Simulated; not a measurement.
# Ag6S8P2, PBE: a self-consistent calculation at fixed positions

Program: an electronic-structure code (development build), plane waves with its own PAW datasets. The cell is disordered. It was generated, and needn't be a real material.

## Input

Lengths are in Å, energies in eV and positions fractional. Keys for the starting density, mixing and convergence are left out.

```yaml
crystal:
  lattice:
    - [7.546287, -1.533254, -0.127176]
    - [-0.258946, 7.441893, -0.006545]
    - [-0.717399, 0.435811, 6.599084]
  atoms:
    - { symbol: Ag, position: [0.144492, 0.999008, 0.777233] }
    - { symbol: Ag, position: [0.945825, 0.406668, 0.387681] }
    - { symbol: Ag, position: [0.665487, 0.493306, 0.698469] }
    - { symbol: Ag, position: [0.701393, 0.001994, 0.336936] }
    - { symbol: Ag, position: [0.840633, 0.17433, 0.916482] }
    - { symbol: Ag, position: [0.064844, 0.584312, 0.961237] }
    - { symbol: S, position: [0.41668, 0.142401, 0.483536] }
    - { symbol: S, position: [0.484812, 0.183507, 0.014499] }
    - { symbol: S, position: [0.367437, 0.736152, 0.249384] }
    - { symbol: S, position: [0.295598, 0.39414, 0.788025] }
    - { symbol: S, position: [0.082911, 0.06423, 0.301447] }
    - { symbol: S, position: [0.79323, 0.785151, 0.98627] }
    - { symbol: S, position: [0.638333, 0.573036, 0.266255] }
    - { symbol: S, position: [0.223948, 0.692133, 0.588142] }
    - { symbol: P, position: [0.546684, 0.889344, 0.718157] }
    - { symbol: P, position: [0.305723, 0.37454, 0.19986] }
kpoints:
  mp_grid: { grid: [3, 3, 3], shift: [0.5, 0.5, 0.0] }
magnetization:
  spin_polarized: false
scf:
  occupations: { method: fermi_dirac }
  lower_state_search: "off"
hamiltonian:
  pseudopotentials: { kind: paw }
  xc: pbe
basis:
  ecutwfc: 420
```

## Result

- Free energy: -54261.4168 eV per cell, -3391.3386 eV per atom (its zero depends on the PAW datasets)
- Energy extrapolated to zero smearing: -54261.2382 eV per cell
- Valence electrons: 172
- k-points at the start of the run: 14
- Spin: not polarised

Electrons near each atom are the smooth valence density's integral over a sphere (radii in Å: Ag 1.40, S 1.32, P 1.39). The spheres may overlap, only waves up to 11 Å⁻¹ are summed, and the values aren't ionic charges.

| Atom | Electrons |
|---|---|
| Ag 1 | 17.77 |
| Ag 2 | 17.77 |
| Ag 3 | 17.77 |
| Ag 4 | 17.79 |
| Ag 5 | 17.81 |
| Ag 6 | 17.83 |
| S 7 | 5.01 |
| S 8 | 5.00 |
| S 9 | 4.99 |
| S 10 | 4.98 |
| S 11 | 4.98 |
| S 12 | 5.01 |
| S 13 | 5.01 |
| S 14 | 5.01 |
| P 15 | 3.91 |
| P 16 | 3.96 |

Long-wave Fourier components of the smooth valence density, as the integral over the cell of the density times exp(-iG·r), in electrons:

| h k l | d, Å | Re | Im |
|---|---|---|---|
| 1 0 0 | 7.433 | 22.1 | 18.4 |
| 0 1 0 | 7.236 | -3.58 | -14.2 |
| 0 0 1 | 6.586 | 7.32 | 12.5 |
| 1 -1 0 | 5.895 | -19.6 | 4.19 |
| 1 0 -1 | 5.261 | 5.69 | -9.69 |
| 0 1 1 | 4.966 | 0.55 | -2.11 |
| 0 1 -1 | 4.781 | 1.45 | 4.90 |
| 1 -1 -1 | 4.703 | -31.8 | -13.8 |
| 1 1 0 | 4.682 | 5.77 | -7.15 |
| 1 0 1 | 4.654 | 26.2 | -1.02 |
| 1 -1 1 | 4.136 | 27.6 | 16.6 |
| 1 1 -1 | 3.915 | -9.10 | -5.65 |
| 1 1 1 | 3.725 | 22.9 | 42.4 |
| 2 0 0 | 3.716 | -10.1 | -19.7 |

This state isn't known to be the ground state.
